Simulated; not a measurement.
# DyRu3B2, r2SCAN +U: a self-consistent calculation at fixed positions

Program: an electronic-structure code (development build), plane waves with its own PAW datasets. The cell is disordered. It was generated, and needn't be a real material.

## Input

Lengths are in Å, energies in eV and positions fractional. Keys for the starting density, mixing and convergence are left out.

```yaml
crystal:
  lattice:
    - [4.033725, 0.562642, 0.814942]
    - [0.21091, 3.602576, -0.214278]
    - [0.418294, -0.190855, 5.869383]
  atoms:
    - { symbol: Dy, position: [0.170871, 0.020905, 0.338855], spin: 5.0 }
    - { symbol: Ru, position: [0.503381, 0.703932, 0.876905], spin: 2.0 }
    - { symbol: Ru, position: [0.673429, 0.617443, 0.449662], spin: 2.0 }
    - { symbol: Ru, position: [0.750517, 0.177292, 0.057469], spin: 2.0 }
    - { symbol: B, position: [0.058886, 0.569895, 0.786464] }
    - { symbol: B, position: [0.245045, 0.274409, 0.96809] }
  symmetry: { detect: false, time_reversal: true }
kpoints:
  mp_grid: { grid: [5, 5, 3], shift: [0.0, 0.5, 0.5] }
magnetization:
  spin_polarized: true
scf:
  occupations: { method: gaussian, width: 0.1233 }
  lower_state_search: "off"
hamiltonian:
  pseudopotentials: { kind: paw }
  xc: r2scan
  hubbard:
    projectors: all-electron-ortho-atomic
    sites:
      - { species: Dy, l: f, u_eff: 6.2 }
      - { species: Ru, l: d, u_eff: 2.78 }
basis:
  ecutwfc: 500
```

## Result

- Free energy: -28592.6671 eV per cell, -4765.4445 eV per atom (its zero depends on the PAW datasets)
- Energy extrapolated to zero smearing: -28592.6557 eV per cell
- Valence electrons: 74
- k-points at the start of the run: 38
- Spin: collinear
- Total spin moment of the cell: about 2.9 μB

Electrons near each atom are the smooth valence density's integral over a sphere (radii in Å: Dy 1.40, Ru 1.40, B 1.15). The spheres may overlap, only waves up to 11 Å⁻¹ are summed, and the values aren't ionic charges. The spin moments are the program's own, from other spheres that don't overlap.

| Atom | Electrons | Spin moment, μB |
|---|---|---|
| Dy 1 | 18.20 | 5.05 |
| Ru 2 | 15.97 | -0.19 |
| Ru 3 | 15.38 | -1.32 |
| Ru 4 | 15.69 | -0.56 |
| B 5 | 2.79 | 0.03 |
| B 6 | 3.33 | 0.03 |

Long-wave Fourier components of the smooth valence density, as the integral over the cell of the density times exp(-iG·r), in electrons:

| h k l | d, Å | Re | Im |
|---|---|---|---|
| 0 0 1 | 5.628 | 3.52 | -11.2 |
| 1 0 0 | 3.920 | -8.40 | 6.98 |
| 1 0 1 | 3.750 | -8.98 | -4.63 |
| 0 1 0 | 3.520 | 5.61 | 5.25 |
| 0 1 -1 | 3.194 | 11.7 | 5.09 |
| 1 1 0 | 2.946 | 10.9 | -24.7 |
| 1 0 -1 | 2.861 | -2.67 | 14.1 |
| 0 0 2 | 2.814 | 9.28 | 20.3 |
| 0 1 1 | 2.811 | -7.10 | -19.8 |
| 1 1 1 | 2.716 | 2.26 | 6.71 |
| 1 0 2 | 2.670 | 3.91 | 10.8 |
| 1 1 -1 | 2.515 | 12.1 | 15.3 |
| 1 -1 1 | 2.439 | -26.2 | 11.7 |
| 1 -1 0 | 2.382 | 8.66 | -0.32 |

This state isn't known to be the ground state. An open f shell has many self-consistent states, and a run often ends in a higher one.
